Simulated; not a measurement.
# Mn4O8H4Pt, PBE: a self-consistent calculation at fixed positions

Program: an electronic-structure code (development build), plane waves with its own PAW datasets. The cell is a crystal's, with a point defect. It was generated, and needn't be a real material.

## Input

Lengths are in Å, energies in eV and positions fractional. Keys for the starting density, mixing and convergence are left out.

```yaml
crystal:
  lattice:
    - [5.532547, 0.032939, 0.018641]
    - [0.032771, 5.582876, 0.074116]
    - [-2.266782, 0.054256, 4.876368]
  atoms:
    - { symbol: Mn, position: [0.768685, 0.010235, 0.757355] }
    - { symbol: Mn, position: [0.230176, 0.509052, 0.745407] }
    - { symbol: Mn, position: [0.240496, 0.990847, 0.248234] }
    - { symbol: Mn, position: [0.762232, 0.489052, 0.254196] }
    - { symbol: O, position: [0.876216, 0.127487, 0.117986] }
    - { symbol: O, position: [0.126779, 0.627015, 0.379414] }
    - { symbol: O, position: [0.124441, 0.873003, 0.887503] }
    - { symbol: O, position: [0.876787, 0.374204, 0.621923] }
    - { symbol: O, position: [0.377603, 0.122737, 0.624076] }
    - { symbol: O, position: [0.625377, 0.622337, 0.867082] }
    - { symbol: O, position: [0.630388, 0.877525, 0.371742] }
    - { symbol: O, position: [0.375378, 0.372967, 0.126151] }
    - { symbol: H, position: [0.281934, 0.034471, 0.726842] }
    - { symbol: H, position: [0.717005, 0.524816, 0.779308] }
    - { symbol: H, position: [0.710963, 0.97965, 0.274422] }
    - { symbol: H, position: [0.290392, 0.473037, 0.228595] }
    - { symbol: Pt, position: [0.01054, 0.592447, 0.04108] }
kpoints:
  mp_grid: { grid: [4, 3, 4], shift: [0.0, 0.5, 0.0] }
magnetization:
  spin_polarized: false
scf:
  occupations: { method: fermi_dirac }
  lower_state_search: "off"
hamiltonian:
  pseudopotentials: { kind: paw }
  xc: pbe
basis:
  ecutwfc: 420
```

## Result

- Free energy: -32706.4165 eV per cell, -1923.9069 eV per atom (its zero depends on the PAW datasets)
- Energy extrapolated to zero smearing: -32706.0870 eV per cell
- Valence electrons: 130
- k-points at the start of the run: 26
- Spin: not polarised

Electrons near each atom are the smooth valence density's integral over a sphere (radii in Å: Mn 1.40, O 0.95, H 0.66, Pt 1.40). The spheres may overlap, only waves up to 11 Å⁻¹ are summed, and the values aren't ionic charges.

| Atom | Electrons |
|---|---|
| Mn 1 | 14.88 |
| Mn 2 | 15.04 |
| Mn 3 | 14.94 |
| Mn 4 | 15.24 |
| O 5 | 5.61 |
| O 6 | 6.02 |
| O 7 | 5.74 |
| O 8 | 5.65 |
| O 9 | 5.78 |
| O 10 | 5.94 |
| O 11 | 5.81 |
| O 12 | 5.82 |
| H 13 | 0.91 |
| H 14 | 1.10 |
| H 15 | 1.00 |
| H 16 | 1.09 |
| Pt 17 | 18.74 |

Long-wave Fourier components of the smooth valence density, as its integral over the cell times exp(-iG·r), in electrons:

| h k l | d, Å | Re | Im |
|---|---|---|---|
| 0 1 0 | 5.581 | -12.6 | 7.83 |
| 1 0 0 | 5.024 | 19.0 | -0.81 |
| 0 0 1 | 4.883 | 14.2 | -3.82 |
| 1 0 -1 | 4.592 | 14.5 | 1.85 |
| 1 1 0 | 3.776 | -7.97 | 7.75 |
| 0 1 1 | 3.725 | -7.24 | 8.88 |
| 1 -1 0 | 3.693 | -13.9 | -6.31 |
| 0 1 -1 | 3.626 | -10.6 | 4.25 |
| 1 -1 -1 | 3.555 | 34.2 | -8.51 |
| 1 1 -1 | 3.537 | 31.7 | 4.97 |
| 1 0 1 | 2.940 | 10.1 | -2.20 |
| 0 2 0 | 2.791 | 45.1 | -9.07 |
| 2 0 -1 | 2.751 | 9.54 | 0.58 |
| 1 0 -2 | 2.681 | 9.84 | 3.57 |

This state isn't known to be the ground state.
